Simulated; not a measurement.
# PbO5ZrBa2Cd2Sb2, a composed functional: a self-consistent calculation at fixed positions

Program: an electronic-structure code (development build), plane waves with its own PAW datasets. The cell is a stack of two films. It was generated, and needn't be a real material.

## Input

Lengths are in Å, energies in eV and positions fractional. Keys for the starting density, mixing and convergence are left out.

```yaml
crystal:
  lattice:
    - [4.200786, 0.03626, 0.05326]
    - [0.033871, 4.288921, -0.024657]
    - [0.187202, -0.08656, 14.894312]
  atoms:
    - { symbol: Pb, position: [0.879595, 0.59675, 0.189304] }
    - { symbol: O, position: [0.3532, 0.622517, 0.060955] }
    - { symbol: O, position: [0.797325, 0.134393, 0.065712] }
    - { symbol: O, position: [0.351149, 0.149011, 0.187169] }
    - { symbol: Zr, position: [0.333212, 0.151143, 0.059356] }
    - { symbol: Ba, position: [0.641795, 0.553523, 0.827652] }
    - { symbol: Ba, position: [0.122186, 0.095595, 0.327353] }
    - { symbol: Cd, position: [0.651375, 0.055511, 0.574944] }
    - { symbol: Cd, position: [0.134402, 0.603122, 0.572118] }
    - { symbol: Sb, position: [0.642485, 0.583717, 0.44069] }
    - { symbol: Sb, position: [0.152456, 0.07188, 0.699466] }
    - { symbol: O, position: [0.64903, 0.076902, 0.914628] }
    - { symbol: O, position: [0.133334, 0.566352, 0.913843] }
kpoints:
  mp_grid: { grid: [4, 4, 2], shift: [0.0, 0.0, 0.0] }
magnetization:
  spin_polarized: false
scf:
  occupations: { method: fermi_dirac }
  lower_state_search: "off"
hamiltonian:
  pseudopotentials: { kind: paw }
  xc:
    exchange: { pbe: { weight: 1.0, kappa: 0.53, mu: 0.1432 } }
    correlation: pbesol
basis:
  ecutwfc: 420
```

## Result

- Free energy: -59730.0738 eV per cell, -4594.6211 eV per atom (its zero depends on the PAW datasets)
- Energy extrapolated to zero smearing: -59729.9487 eV per cell
- Valence electrons: 146
- k-points at the start of the run: 20
- Spin: not polarised

Electrons near each atom are the smooth valence density's integral over a sphere (radii in Å: Pb 1.40, O 0.95, Zr 1.40, Ba 1.40, Cd 1.40, Sb 1.40). The spheres may overlap, only waves up to 11 Å⁻¹ are summed, and the values aren't ionic charges.

| Atom | Electrons |
|---|---|
| Pb 1 | 11.83 |
| O 2 | 5.58 |
| O 3 | 5.62 |
| O 4 | 5.71 |
| Zr 5 | 10.52 |
| Ba 6 | 7.49 |
| Ba 7 | 7.53 |
| Cd 8 | 18.88 |
| Cd 9 | 18.87 |
| Sb 10 | 13.25 |
| Sb 11 | 13.17 |
| O 12 | 5.41 |
| O 13 | 5.38 |

Long-wave Fourier components of the smooth valence density, as its integral over the cell times exp(-iG·r), in electrons:

| h k l | d, Å | Re | Im |
|---|---|---|---|
| 0 0 1 | 14.890 | -13.9 | 5.33 |
| 0 0 2 | 7.445 | 20.6 | -32.5 |
| 0 0 3 | 4.963 | -9.27 | 15.0 |
| 0 1 0 | 4.288 | 1.18 | -2.02 |
| 1 0 0 | 4.199 | 0.03 | -1.99 |
| 0 1 -1 | 4.134 | 2.07 | -19.5 |
| 0 1 1 | 4.108 | 0.88 | -2.74 |
| 1 0 1 | 4.069 | 0.47 | -5.55 |
| 1 0 -1 | 4.015 | -7.60 | -7.89 |
| 0 1 -2 | 3.735 | -1.19 | 19.7 |
| 0 0 4 | 3.723 | -12.9 | -12.6 |
| 1 0 2 | 3.698 | -27.3 | 0.37 |
| 0 1 2 | 3.697 | -12.7 | -8.77 |
| 1 0 -2 | 3.619 | -2.66 | 14.1 |

This state isn't known to be the ground state.
